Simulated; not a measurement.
# Mn2Sn2O6, PBE: a self-consistent calculation at fixed positions

Program: an electronic-structure code (development build), plane waves with its own PAW datasets. The cell is strained, with displaced atoms. It was generated, and needn't be a real material.

## Input

Lengths are in Å, energies in eV and positions fractional. Keys for the starting density, mixing and convergence are left out.

```yaml
crystal:
  lattice:
    - [-0.006802, -3.039444, 4.387845]
    - [2.478017, -1.712866, -4.390233]
    - [3.212482, 1.723082, 4.388402]
  atoms:
    - { symbol: Mn, position: [0.631797, 0.353847, 0.050481] }
    - { symbol: Mn, position: [0.416484, 0.666835, 0.915058] }
    - { symbol: Sn, position: [0.851904, 0.160753, 0.462593] }
    - { symbol: Sn, position: [0.148638, 0.842008, 0.561787] }
    - { symbol: O, position: [0.024295, 0.538102, 0.767964] }
    - { symbol: O, position: [0.442468, 0.221284, 0.752409] }
    - { symbol: O, position: [0.750053, 0.956253, 0.774253] }
    - { symbol: O, position: [0.001313, 0.471057, 0.243156] }
    - { symbol: O, position: [0.577824, 0.778636, 0.255877] }
    - { symbol: O, position: [0.222341, 0.017347, 0.242571] }
kpoints:
  mp_grid: { grid: [4, 4, 4], shift: [0.5, 0.5, 0.0] }
magnetization:
  spin_polarized: false
scf:
  occupations: { method: fermi_dirac }
  lower_state_search: "off"
hamiltonian:
  pseudopotentials: { kind: paw }
  xc: pbe
basis:
  ecutwfc: 420
```

## Result

- Free energy: -23245.3007 eV per cell, -2324.5301 eV per atom (its zero depends on the PAW datasets)
- Energy extrapolated to zero smearing: -23245.0931 eV per cell
- Valence electrons: 94
- k-points at the start of the run: 32
- Spin: not polarised

Electrons near each atom are the smooth valence density's integral over a sphere (radii in Å: Mn 1.40, Sn 1.40, O 0.95). The spheres may overlap, only waves up to 11 Å⁻¹ are summed, and the values aren't ionic charges.

| Atom | Electrons |
|---|---|
| Mn 1 | 14.48 |
| Mn 2 | 14.65 |
| Sn 3 | 12.67 |
| Sn 4 | 12.60 |
| O 5 | 5.68 |
| O 6 | 5.72 |
| O 7 | 5.73 |
| O 8 | 5.65 |
| O 9 | 5.69 |
| O 10 | 5.64 |

Long-wave Fourier components of the smooth valence density, as its integral over the cell times exp(-iG·r), in electrons:

| h k l | d, Å | Re | Im |
|---|---|---|---|
| 0 0 1 | 4.812 | 4.29 | 3.88 |
| 1 0 0 | 4.429 | -4.83 | 2.73 |
| 0 1 0 | 4.393 | -0.61 | 1.93 |
| 1 -1 1 | 4.389 | 1.75 | -1.67 |
| 0 1 -1 | 3.911 | -14.5 | 0.47 |
| 1 -1 0 | 3.888 | -13.7 | 0.47 |
| 1 0 1 | 3.881 | -21.0 | 0.04 |
| 1 0 -1 | 2.863 | -26.2 | 5.45 |
| 1 -1 2 | 2.839 | -26.3 | -0.63 |
| 0 1 1 | 2.832 | -23.5 | 0.17 |
| 1 1 0 | 2.678 | 19.1 | -3.10 |
| 2 -1 1 | 2.669 | 22.2 | -2.51 |
| 1 -2 1 | 2.662 | 23.9 | 1.87 |
| 0 1 -2 | 2.459 | 3.29 | -2.49 |

This state isn't known to be the ground state.
